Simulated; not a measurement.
# SnF2N2H4, a composed functional: a self-consistent calculation at fixed positions

Program: an electronic-structure code (development build), plane waves with its own PAW datasets. The cell is a slab in vacuum. It was generated, and needn't be a real material.

## Input

Lengths are in Å, energies in eV and positions fractional. Keys for the starting density, mixing and convergence are left out.

```yaml
crystal:
  lattice:
    - [3.353471, 0.0, 0.0]
    - [1.787989, 6.004793, 0.0]
    - [0.0, 0.0, 13.445295]
  atoms:
    - { symbol: Sn, position: [0.935605, 0.149469, 0.112253] }
    - { symbol: F, position: [0.727176, 0.597132, 0.277206] }
    - { symbol: F, position: [0.965285, 0.106016, 0.261047] }
    - { symbol: "N", position: [0.570369, 0.927088, 0.105234] }
    - { symbol: "N", position: [0.323634, 0.368934, 0.113377] }
    - { symbol: H, position: [0.590355, 0.839733, 0.044201] }
    - { symbol: H, position: [0.297897, 0.452499, 0.180115] }
    - { symbol: H, position: [0.592296, 0.826661, 0.16829] }
    - { symbol: H, position: [0.269055, 0.469118, 0.051959] }
kpoints:
  mp_grid: { grid: [6, 3, 1], shift: [0.0, 0.5, 0.0] }
magnetization:
  spin_polarized: false
scf:
  occupations: { method: fermi_dirac, width: 0.0114 }
  lower_state_search: "off"
hamiltonian:
  pseudopotentials: { kind: paw }
  xc: { exchange: { pbe: 0.64, slater: 0.36 }, correlation: lda }
basis:
  ecutwfc: 420
```

## Result

- Free energy: -8458.7442 eV per cell, -939.8605 eV per atom (its zero depends on the PAW datasets)
- Energy extrapolated to zero smearing: -8458.7420 eV per cell
- Valence electrons: 42
- k-points at the start of the run: 10
- Spin: not polarised

Electrons near each atom are the smooth valence density's integral over a sphere (radii in Å: Sn 1.40, F 0.96, N 1.02, H 0.66). The spheres may overlap, only waves up to 11 Å⁻¹ are summed, and the values aren't ionic charges.

| Atom | Electrons |
|---|---|
| Sn 1 | 12.57 |
| F 2 | 6.50 |
| F 3 | 6.65 |
| N 4 | 5.36 |
| N 5 | 5.33 |
| H 6 | 1.04 |
| H 7 | 0.89 |
| H 8 | 0.87 |
| H 9 | 0.95 |

Long-wave Fourier components of the smooth valence density, as its integral over the cell times exp(-iG·r), in electrons:

| h k l | d, Å | Re | Im |
|---|---|---|---|
| 0 0 1 | 13.445 | 18.5 | -31.2 |
| 0 0 2 | 6.723 | -9.00 | -20.1 |
| 0 1 0 | 6.005 | 6.91 | -10.0 |
| 0 1 1 | 5.483 | -0.50 | -11.7 |
| 0 1 -1 | 5.483 | 12.7 | -3.42 |
| 0 0 3 | 4.482 | -5.36 | -5.84 |
| 0 1 2 | 4.478 | -8.10 | -8.29 |
| 0 1 -2 | 4.478 | 11.2 | 6.79 |
| 0 1 3 | 3.592 | -10.3 | 0.27 |
| 0 1 -3 | 3.592 | 2.31 | 10.7 |
| 0 0 4 | 3.361 | -5.29 | -11.3 |
| 1 1 0 | 3.245 | 3.86 | -7.93 |
| 1 0 0 | 3.214 | 6.40 | 8.02 |
| 1 1 1 | 3.154 | -6.65 | -2.93 |

This state isn't known to be the ground state.
